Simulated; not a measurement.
# Cd2Sb2Ca, a composed functional: a self-consistent calculation at fixed positions

Program: an electronic-structure code (development build), plane waves with its own PAW datasets. The cell matches entry 7221360 of the Crystallography Open Database, at 0.979 times its volume per atom.

## Input

Lengths are in Å, energies in eV and positions fractional. Keys for the starting density, mixing and convergence are left out.

```yaml
crystal:
  lattice:
    - [2.308405, 3.998273, 0.0]
    - [-2.308405, 3.998273, 0.0]
    - [0.0, 0.0, 7.544399]
  atoms:
    - { symbol: Cd, position: [0.3333, 0.3334, 0.6297] }
    - { symbol: Cd, position: [0.6667, 0.6666, 0.3703] }
    - { symbol: Sb, position: [0.3333, 0.3334, 0.2387] }
    - { symbol: Sb, position: [0.6667, 0.6666, 0.7613] }
    - { symbol: Ca, position: [0.0, 0.0, 0.0] }
kpoints:
  mp_grid: { grid: [5, 5, 3], shift: [0.0, 0.0, 0.5] }
magnetization:
  spin_polarized: false
scf:
  occupations: { method: fermi_dirac }
  lower_state_search: "off"
hamiltonian:
  pseudopotentials: { kind: paw }
  xc: { exchange: { rpbe: 0.18, rpw86: 0.82 }, correlation: vwn5 }
basis:
  ecutwfc: 420
```

## Result

- Free energy: -31728.2532 eV per cell, -6345.6506 eV per atom (its zero depends on the PAW datasets)
- Energy extrapolated to zero smearing: -31728.2488 eV per cell
- Valence electrons: 80
- k-points at the start of the run: 24
- Spin: not polarised

Electrons near each atom are the smooth valence density's integral over a sphere (radii in Å: Cd 1.40, Sb 1.40, Ca 1.40). The spheres may overlap, only waves up to 11 Å⁻¹ are summed, and the values aren't ionic charges.

| Atom | Electrons |
|---|---|
| Cd 1 | 18.79 |
| Cd 2 | 18.79 |
| Sb 3 | 13.32 |
| Sb 4 | 13.32 |
| Ca 5 | 8.44 |

Long-wave Fourier components of the smooth valence density, as its integral over the cell times exp(-iG·r), in electrons:

| h k l | d, Å | Re | Im |
|---|---|---|---|
| 0 0 1 | 7.544 | -14.7 | 0.00 |
| 0 1 0 | 3.998 | -19.9 | 0.00 |
| 1 0 0 | 3.998 | -19.9 | 0.00 |
| 1 1 0 | 3.998 | -19.9 | 0.00 |
| 0 0 2 | 3.772 | -16.2 | 0.00 |
| 0 1 1 | 3.533 | 16.9 | 0.00 |
| 0 1 -1 | 3.533 | 14.6 | 0.00 |
| 1 0 1 | 3.533 | 16.9 | 0.00 |
| 1 0 -1 | 3.533 | 14.6 | 0.00 |
| 1 1 1 | 3.533 | 14.6 | 0.00 |
| 1 1 -1 | 3.533 | 16.9 | 0.00 |
| 0 1 2 | 2.744 | -9.78 | 0.00 |
| 0 1 -2 | 2.744 | 38.0 | 0.00 |
| 1 0 2 | 2.744 | -9.79 | 0.00 |

This state isn't known to be the ground state.
